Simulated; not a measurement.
# Tb4Te4, r2SCAN: a self-consistent calculation at fixed positions

Program: an electronic-structure code (development build), plane waves with its own PAW datasets. The cell is a known structure type with other elements put in, at an estimated volume. It was generated, and needn't be a real material.

## Input

Lengths are in Å, energies in eV and positions fractional. Keys for the starting density, mixing and convergence are left out.

```yaml
crystal:
  lattice:
    - [0.0, 7.89088348, 0.0]
    - [-2.27790223, 3.94544174, 7.4747259]
    - [2.27790223, 3.94544174, 7.4747259]
  atoms:
    - { symbol: Tb, position: [0.333335, 5.0e-06, 0.999995] }
    - { symbol: Tb, position: [0.833335, 0.500005, 0.499995] }
    - { symbol: Tb, position: [0.416665, 0.250005, 0.249995] }
    - { symbol: Tb, position: [0.916665, 0.750005, 0.749995] }
    - { symbol: Te, position: [0.140835, 0.192505, 0.192495] }
    - { symbol: Te, position: [0.640835, 0.692505, 0.692495] }
    - { symbol: Te, position: [0.224165, 0.442505, 0.442495] }
    - { symbol: Te, position: [0.724165, 0.942505, 0.942495] }
kpoints:
  mp_grid: { grid: [3, 4, 4], shift: [0.0, 0.0, 0.0] }
magnetization:
  spin_polarized: true
scf:
  occupations: { method: fermi_dirac, width: 0.0993 }
hamiltonian:
  pseudopotentials: { kind: paw }
  xc: r2scan
basis:
  ecutwfc: 500
```

## Result

- Free energy: -67813.4933 eV per cell, -8476.6867 eV per atom (its zero depends on the PAW datasets)
- Energy extrapolated to zero smearing: -67813.2871 eV per cell
- Valence electrons: 140
- k-points at the start of the run: 17
- Spin: collinear
- Total spin moment of the cell: about 24.7 μB

Electrons near each atom are the smooth valence density's integral over a sphere (radii in Å: Tb 1.40, Te 1.40). The spheres may overlap, only waves up to 11 Å⁻¹ are summed, and the values aren't ionic charges. The spin moments are the program's own, from other spheres that don't overlap.

| Atom | Electrons | Spin moment, μB |
|---|---|---|
| Tb 1 | 16.95 | 5.85 |
| Tb 2 | 16.95 | 5.85 |
| Tb 3 | 16.95 | 5.85 |
| Tb 4 | 16.95 | 5.85 |
| Te 5 | 14.49 | -0.03 |
| Te 6 | 14.49 | -0.03 |
| Te 7 | 14.49 | -0.03 |
| Te 8 | 14.49 | -0.03 |

Long-wave Fourier components of the smooth valence density, as the integral over the cell of the density times exp(-iG·r), in electrons:

| h k l | d, Å | Re | Im |
|---|---|---|---|
| 1 1 0 | 3.945 | -50.6 | 0.00 |
| 1 0 1 | 3.945 | -50.6 | 0.00 |
| 2 1 1 | 3.945 | -50.6 | 0.00 |
| 0 2 2 | 3.737 | 59.1 | 44.4 |
| 1 2 1 | 3.489 | -24.5 | -16.7 |
| 1 0 -1 | 3.489 | 24.5 | -16.7 |
| 1 1 2 | 3.489 | -24.5 | -16.7 |
| 1 -1 0 | 3.489 | 24.5 | -16.7 |
| 2 0 0 | 3.489 | -24.5 | 16.7 |
| 2 2 2 | 3.489 | 24.5 | 16.7 |
| 1 3 2 | 2.713 | -23.6 | -17.0 |
| 1 2 3 | 2.713 | -23.6 | -17.0 |
| 1 -2 -1 | 2.713 | -23.6 | 17.0 |
| 1 -1 -2 | 2.713 | -23.6 | 17.0 |

This state isn't known to be the ground state. An open f shell has many self-consistent states, and a run often ends in a higher one.
